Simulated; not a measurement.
# Cr2S2, PBE +U: a self-consistent calculation at fixed positions

Program: an electronic-structure code (development build), plane waves with its own PAW datasets. The cell is a known structure type with other elements put in, at an estimated volume. It was generated, and needn't be a real material.

## Input

Lengths are in Å, energies in eV and positions fractional. Keys for the starting density, mixing and convergence are left out.

```yaml
crystal:
  lattice:
    - [5.11684225, 2.55842112, 2.55842112]
    - [2.55842112, 5.11684225, 2.55842112]
    - [2.55842112, 2.55842112, 5.11684225]
  atoms:
    - { symbol: Cr, position: [0.0, 0.0, 0.0], spin: 4.0 }
    - { symbol: Cr, position: [0.5, 0.5, 0.5], spin: 4.0 }
    - { symbol: S, position: [0.25, 0.25, 0.25] }
    - { symbol: S, position: [0.75, 0.75, 0.75] }
kpoints:
  mp_grid: { grid: [6, 6, 6], shift: [0.0, 0.0, 0.0] }
magnetization:
  spin_polarized: true
scf:
  occupations: { method: fermi_dirac }
hamiltonian:
  pseudopotentials: { kind: paw }
  xc: pbe
  hubbard:
    projectors: all-electron-ortho-atomic
    sites: [{ species: Cr, l: d, u_eff: 2.12 }]
basis:
  ecutwfc: 420
```

## Result

- Free energy: -8559.5444 eV per cell, -2139.8861 eV per atom (its zero depends on the PAW datasets)
- Energy extrapolated to zero smearing: -8559.5206 eV per cell
- Valence electrons: 40
- k-points at the start of the run: 32
- Spin: collinear
- Total spin moment of the cell: about 8.0 μB

Electrons near each atom are the smooth valence density's integral over a sphere (radii in Å: Cr 1.40, S 1.32). The spheres may overlap, only waves up to 11 Å⁻¹ are summed, and the values aren't ionic charges. The spin moments are the program's own, from other spheres that don't overlap.

| Atom | Electrons | Spin moment, μB |
|---|---|---|
| Cr 1 | 13.08 | 3.62 |
| Cr 2 | 13.08 | 3.62 |
| S 3 | 5.47 | -0.10 |
| S 4 | 5.47 | -0.10 |

Long-wave Fourier components of the smooth valence density, as the integral over the cell of the density times exp(-iG·r), in electrons:

| h k l | d, Å | Re | Im |
|---|---|---|---|
| 1 0 1 | 2.954 | 13.4 | 0.00 |
| 1 1 0 | 2.954 | 13.4 | 0.00 |
| 0 1 1 | 2.954 | 13.4 | 0.00 |
| 2 2 2 | 2.954 | 13.4 | 0.00 |
| 2 1 1 | 2.558 | 20.6 | 0.00 |
| 1 1 2 | 2.558 | 20.6 | 0.00 |
| 1 2 1 | 2.558 | 20.6 | 0.00 |
| 0 1 -1 | 1.809 | 12.8 | 0.00 |
| 1 0 -1 | 1.809 | 12.8 | 0.00 |
| 1 -1 0 | 1.809 | 12.8 | 0.00 |
| 3 2 3 | 1.809 | 12.8 | 0.00 |
| 3 3 2 | 1.809 | 12.8 | 0.00 |
| 2 3 3 | 1.809 | 12.8 | 0.00 |
| 2 0 0 | 1.543 | 9.54 | 0.00 |

This state isn't known to be the ground state.
